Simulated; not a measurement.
# Sn4Ga2Nb10, r2SCAN: a self-consistent calculation at fixed positions

Program: an electronic-structure code (development build), plane waves with its own PAW datasets. The cell is a slab in vacuum. It was generated, and needn't be a real material.

## Input

Lengths are in Å, energies in eV and positions fractional. Keys for the starting density, mixing and convergence are left out.

```yaml
crystal:
  lattice:
    - [8.119167, 0.0, 0.0]
    - [1.71192, -4.977413, 0.0]
    - [0.0, 0.0, 15.016083]
  atoms:
    - { symbol: Sn, position: [0.50581, 0.643991, 0.034486] }
    - { symbol: Sn, position: [0.165064, 0.823365, 0.369082] }
    - { symbol: Sn, position: [0.496346, 0.152066, 0.198999] }
    - { symbol: Sn, position: [0.818762, 0.509492, 0.372335] }
    - { symbol: Ga, position: [0.015702, 0.133167, 0.123119] }
    - { symbol: Ga, position: [0.006069, 0.648004, 0.130861] }
    - { symbol: Nb, position: [0.516005, 0.430076, 0.383036] }
    - { symbol: Nb, position: [0.499425, 0.940301, 0.377215] }
    - { symbol: Nb, position: [0.847777, 0.995698, 0.254775] }
    - { symbol: Nb, position: [0.709192, 0.016823, 0.042308] }
    - { symbol: Nb, position: [0.126089, 0.349593, 0.474961] }
    - { symbol: Nb, position: [0.270549, 0.751069, 0.193876] }
    - { symbol: Nb, position: [0.270789, 0.248162, 0.042963] }
    - { symbol: Nb, position: [0.857797, 0.032598, 0.480427] }
    - { symbol: Nb, position: [0.702108, 0.531378, 0.191302] }
    - { symbol: Nb, position: [0.133246, 0.322087, 0.27502] }
kpoints:
  mp_grid: { grid: [3, 4, 1], shift: [0.5, 0.5, 0.0] }
magnetization:
  spin_polarized: false
scf:
  occupations: { method: fermi_dirac }
  lower_state_search: "off"
hamiltonian:
  pseudopotentials: { kind: paw }
  xc: r2scan
basis:
  ecutwfc: 500
```

## Result

- Free energy: -77359.7585 eV per cell, -4834.9849 eV per atom (its zero depends on the PAW datasets)
- Energy extrapolated to zero smearing: -77359.4599 eV per cell
- Valence electrons: 212
- k-points at the start of the run: 6
- Spin: not polarised

Electrons near each atom are the smooth valence density's integral over a sphere (radii in Å: Sn 1.40, Ga 1.40, Nb 1.40). The spheres may overlap, only waves up to 11 Å⁻¹ are summed, and the values aren't ionic charges.

| Atom | Electrons |
|---|---|
| Sn 1 | 12.33 |
| Sn 2 | 12.49 |
| Sn 3 | 12.47 |
| Sn 4 | 12.59 |
| Ga 5 | 12.42 |
| Ga 6 | 12.43 |
| Nb 7 | 11.34 |
| Nb 8 | 11.30 |
| Nb 9 | 11.25 |
| Nb 10 | 10.99 |
| Nb 11 | 11.06 |
| Nb 12 | 11.27 |
| Nb 13 | 11.03 |
| Nb 14 | 11.01 |
| Nb 15 | 11.18 |
| Nb 16 | 11.21 |

Long-wave Fourier components of the smooth valence density, as its integral over the cell times exp(-iG·r), in electrons:

| h k l | d, Å | Re | Im |
|---|---|---|---|
| 0 0 1 | 15.016 | 4.18 | -130 |
| 1 0 0 | 7.678 | 7.82 | 1.15 |
| 0 0 2 | 7.508 | 2.87 | -5.19 |
| 1 0 1 | 6.836 | -13.0 | -8.40 |
| 1 0 -1 | 6.836 | -12.7 | 4.05 |
| 1 0 2 | 5.368 | -4.45 | -8.47 |
| 1 0 -2 | 5.368 | -2.15 | 10.7 |
| 0 0 3 | 5.005 | -3.53 | -40.5 |
| 1 1 0 | 4.981 | -0.19 | 0.44 |
| 0 1 0 | 4.977 | 4.05 | -7.30 |
| 1 1 1 | 4.728 | -4.15 | 0.33 |
| 1 1 -1 | 4.728 | -1.90 | 4.07 |
| 0 1 1 | 4.725 | 2.51 | 3.47 |
| 0 1 -1 | 4.725 | 3.48 | 4.73 |

This state isn't known to be the ground state.
